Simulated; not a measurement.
# NC2H7, r2SCAN: a self-consistent calculation at fixed positions

Program: an electronic-structure code (development build), plane waves with its own PAW datasets. The system is an isolated atom, molecule or cluster in a periodic box.

## Input

Lengths are in Å, energies in eV and positions fractional. Keys for the starting density, mixing and convergence are left out.

```yaml
crystal:
  lattice:
    - [12.612773, 0.0, 0.0]
    - [0.0, 11.528125, 0.0]
    - [0.0, 0.0, 11.54573]
  atoms:
    - { symbol: "N", position: [0.386812576, 0.526410319, 0.469785781] }
    - { symbol: C, position: [0.493512497, 0.460962804, 0.456408663] }
    - { symbol: C, position: [0.571192929, 0.52933702, 0.538964182] }
    - { symbol: H, position: [0.403858871, 0.603953995, 0.417454315] }
    - { symbol: H, position: [0.344336682, 0.470641187, 0.415742554] }
    - { symbol: H, position: [0.477852795, 0.376734331, 0.492783883] }
    - { symbol: H, position: [0.524573284, 0.462923729, 0.376159869] }
    - { symbol: H, position: [0.561140531, 0.623265669, 0.525945235] }
    - { symbol: H, position: [0.655663318, 0.496837189, 0.506833844] }
    - { symbol: H, position: [0.561734594, 0.493258709, 0.623840131] }
kpoints:
  mp_grid: { grid: [1, 1, 1], shift: [0.0, 0.0, 0.0] }
magnetization:
  spin_polarized: false
scf:
  occupations: { method: fermi_dirac }
  lower_state_search: "off"
hamiltonian:
  pseudopotentials: { kind: paw }
  xc: r2scan
basis:
  ecutwfc: 500
```

## Result

- Free energy: -1000.5046 eV per cell, -100.0505 eV per atom (its zero depends on the PAW datasets)
- Energy extrapolated to zero smearing: -1000.5046 eV per cell
- Valence electrons: 20
- k-points at the start of the run: 1
- Spin: not polarised

Electrons near each atom are the smooth valence density's integral over a sphere (radii in Å: N 1.02, C 1.06, H 0.66). The spheres may overlap, only waves up to 11 Å⁻¹ are summed, and the values aren't ionic charges.

| Atom | Electrons |
|---|---|
| N 1 | 5.26 |
| C 2 | 4.65 |
| C 3 | 4.49 |
| H 4 | 0.84 |
| H 5 | 0.93 |
| H 6 | 0.91 |
| H 7 | 1.01 |
| H 8 | 0.86 |
| H 9 | 0.78 |
| H 10 | 0.90 |

Long-wave Fourier components of the smooth valence density, as its integral over the cell times exp(-iG·r), in electrons:

| h k l | d, Å | Re | Im |
|---|---|---|---|
| 1 0 0 | 12.613 | -16.6 | -1.52 |
| 0 0 1 | 11.546 | -18.2 | -1.68 |
| 0 1 0 | 11.528 | -18.4 | 0.76 |
| 1 0 1 | 8.516 | 13.3 | 2.80 |
| 1 0 -1 | 8.516 | 17.0 | 0.10 |
| 1 1 0 | 8.509 | 15.4 | 1.04 |
| 1 -1 0 | 8.509 | 15.1 | 1.81 |
| 0 1 1 | 8.158 | 16.3 | 0.79 |
| 0 1 -1 | 8.158 | 17.1 | -2.28 |
| 1 1 1 | 6.850 | -11.8 | -2.49 |
| 1 1 -1 | 6.850 | -16.0 | 0.53 |
| 1 -1 1 | 6.850 | -12.4 | -2.72 |
| 1 -1 -1 | 6.850 | -15.0 | -0.82 |
| 2 0 0 | 6.306 | 8.96 | 1.62 |

This state isn't known to be the ground state.
